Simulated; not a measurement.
# Na2Au3, PBE: a self-consistent calculation at fixed positions

Program: an electronic-structure code (development build), plane waves with its own PAW datasets. The cell is a crystal's, with a point defect. It was generated, and needn't be a real material.

## Input

Lengths are in Å, energies in eV and positions fractional. Keys for the starting density, mixing and convergence are left out.

```yaml
crystal:
  lattice:
    - [-2.4e-05, 3.96931, 3.969561]
    - [3.969528, 2.9e-05, 3.969507]
    - [3.969361, 3.969089, 0.000196]
  atoms:
    - { symbol: Na, position: [0.995494, 0.967144, 0.015418] }
    - { symbol: Na, position: [0.257228, 0.193256, 0.285323] }
    - { symbol: Au, position: [0.63931, 0.651676, 0.598422] }
    - { symbol: Au, position: [0.079831, 0.641296, 0.645277] }
    - { symbol: Au, position: [0.649267, 0.144393, 0.603354] }
kpoints:
  mp_grid: { grid: [4, 4, 4], shift: [0.0, 0.0, 0.0] }
magnetization:
  spin_polarized: false
scf:
  occupations: { method: fermi_dirac }
  lower_state_search: "off"
hamiltonian:
  pseudopotentials: { kind: paw }
  xc: pbe
basis:
  ecutwfc: 420
```

## Result

- Free energy: -42422.1683 eV per cell, -8484.4337 eV per atom (its zero depends on the PAW datasets)
- Energy extrapolated to zero smearing: -42422.1576 eV per cell
- Valence electrons: 75
- k-points at the start of the run: 36
- Spin: not polarised

Electrons near each atom are the smooth valence density's integral over a sphere (radii in Å: Na 1.40, Au 1.40). The spheres may overlap, only waves up to 11 Å⁻¹ are summed, and the values aren't ionic charges.

| Atom | Electrons |
|---|---|
| Na 1 | 8.25 |
| Na 2 | 8.26 |
| Au 3 | 17.82 |
| Au 4 | 17.83 |
| Au 5 | 17.80 |

Long-wave Fourier components of the smooth valence density, as its integral over the cell times exp(-iG·r), in electrons:

| h k l | d, Å | Re | Im |
|---|---|---|---|
| 1 0 0 | 4.583 | 1.81 | 9.36 |
| 1 1 1 | 4.583 | -3.86 | -2.19 |
| 0 1 0 | 4.583 | 1.01 | 6.75 |
| 0 0 1 | 4.583 | -28.2 | 22.1 |
| 0 1 1 | 3.970 | -3.45 | -14.0 |
| 1 1 0 | 3.969 | -2.18 | 13.4 |
| 1 0 1 | 3.969 | -1.09 | -12.9 |
| 1 2 1 | 2.807 | 1.65 | 10.1 |
| 2 1 1 | 2.807 | 2.17 | -3.46 |
| 1 -1 0 | 2.807 | 2.11 | -6.62 |
| 1 0 -1 | 2.807 | 23.8 | -8.36 |
| 1 1 2 | 2.807 | 23.8 | -2.28 |
| 0 1 -1 | 2.807 | 22.2 | 4.90 |
| 2 2 1 | 2.394 | 22.9 | -25.0 |

This state isn't known to be the ground state.
